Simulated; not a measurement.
# C3Zn3Li3, PBE: a self-consistent calculation at fixed positions

Program: an electronic-structure code (development build), plane waves with its own PAW datasets. The cell is a known structure type with other elements put in, at an estimated volume. It was generated, and needn't be a real material.

## Input

Lengths are in Å, energies in eV and positions fractional. Keys for the starting density, mixing and convergence are left out.

```yaml
crystal:
  lattice:
    - [1.922951, 3.330645, 0.0]
    - [-1.922951, 3.330645, 0.0]
    - [0.0, 0.0, 8.420343]
  atoms:
    - { symbol: C, position: [0.0, 0.0, 0.0] }
    - { symbol: Zn, position: [0.0, 0.0, 0.29483] }
    - { symbol: Zn, position: [0.0, 0.0, 0.70517] }
    - { symbol: Li, position: [0.3333, 0.3334, 0.5] }
    - { symbol: Zn, position: [0.6667, 0.6666, 0.0] }
    - { symbol: Li, position: [0.3333, 0.3334, 0.16] }
    - { symbol: Li, position: [0.3334, 0.3333, 0.84] }
    - { symbol: C, position: [0.6667, 0.6666, 0.36328] }
    - { symbol: C, position: [0.6666, 0.6667, 0.63672] }
kpoints:
  mp_grid: { grid: [5, 5, 2], shift: [0.0, 0.0, 0.0] }
magnetization:
  spin_polarized: false
scf:
  occupations: { method: methfessel_paxton, width: 0.0281 }
  lower_state_search: "off"
hamiltonian:
  pseudopotentials: { kind: paw }
  xc: pbe
basis:
  ecutwfc: 420
```

## Result

- Free energy: -11317.9669 eV per cell, -1257.5519 eV per atom (its zero depends on the PAW datasets)
- Energy extrapolated to zero smearing: -11317.9668 eV per cell
- Valence electrons: 57
- k-points at the start of the run: 26
- Spin: not polarised

Electrons near each atom are the smooth valence density's integral over a sphere (radii in Å: C 1.06, Zn 1.40, Li 1.40). The spheres may overlap, only waves up to 11 Å⁻¹ are summed, and the values aren't ionic charges.

| Atom | Electrons |
|---|---|
| C 1 | 3.47 |
| Zn 2 | 11.27 |
| Zn 3 | 11.27 |
| Li 4 | 2.83 |
| Zn 5 | 11.37 |
| Li 6 | 2.96 |
| Li 7 | 2.96 |
| C 8 | 3.32 |
| C 9 | 3.32 |

Long-wave Fourier components of the smooth valence density, as its integral over the cell times exp(-iG·r), in electrons:

| h k l | d, Å | Re | Im |
|---|---|---|---|
| 0 0 1 | 8.420 | 4.07 | 0.00 |
| 0 0 2 | 4.210 | -4.24 | 0.00 |
| 0 1 0 | 3.331 | 10.4 | 7.04 |
| 1 0 0 | 3.331 | 10.4 | 7.04 |
| 1 1 0 | 3.331 | 10.4 | -7.04 |
| 0 1 1 | 3.097 | -5.06 | 4.60 |
| 0 1 -1 | 3.097 | -5.06 | 4.59 |
| 1 0 1 | 3.097 | -5.06 | 4.59 |
| 1 0 -1 | 3.097 | -5.06 | 4.60 |
| 1 1 1 | 3.097 | -5.06 | -4.60 |
| 1 1 -1 | 3.097 | -5.06 | -4.60 |
| 0 0 3 | 2.807 | 20.8 | 0.00 |
| 0 1 2 | 2.612 | -14.9 | 5.96 |
| 0 1 -2 | 2.612 | -14.9 | 5.96 |

This state isn't known to be the ground state.
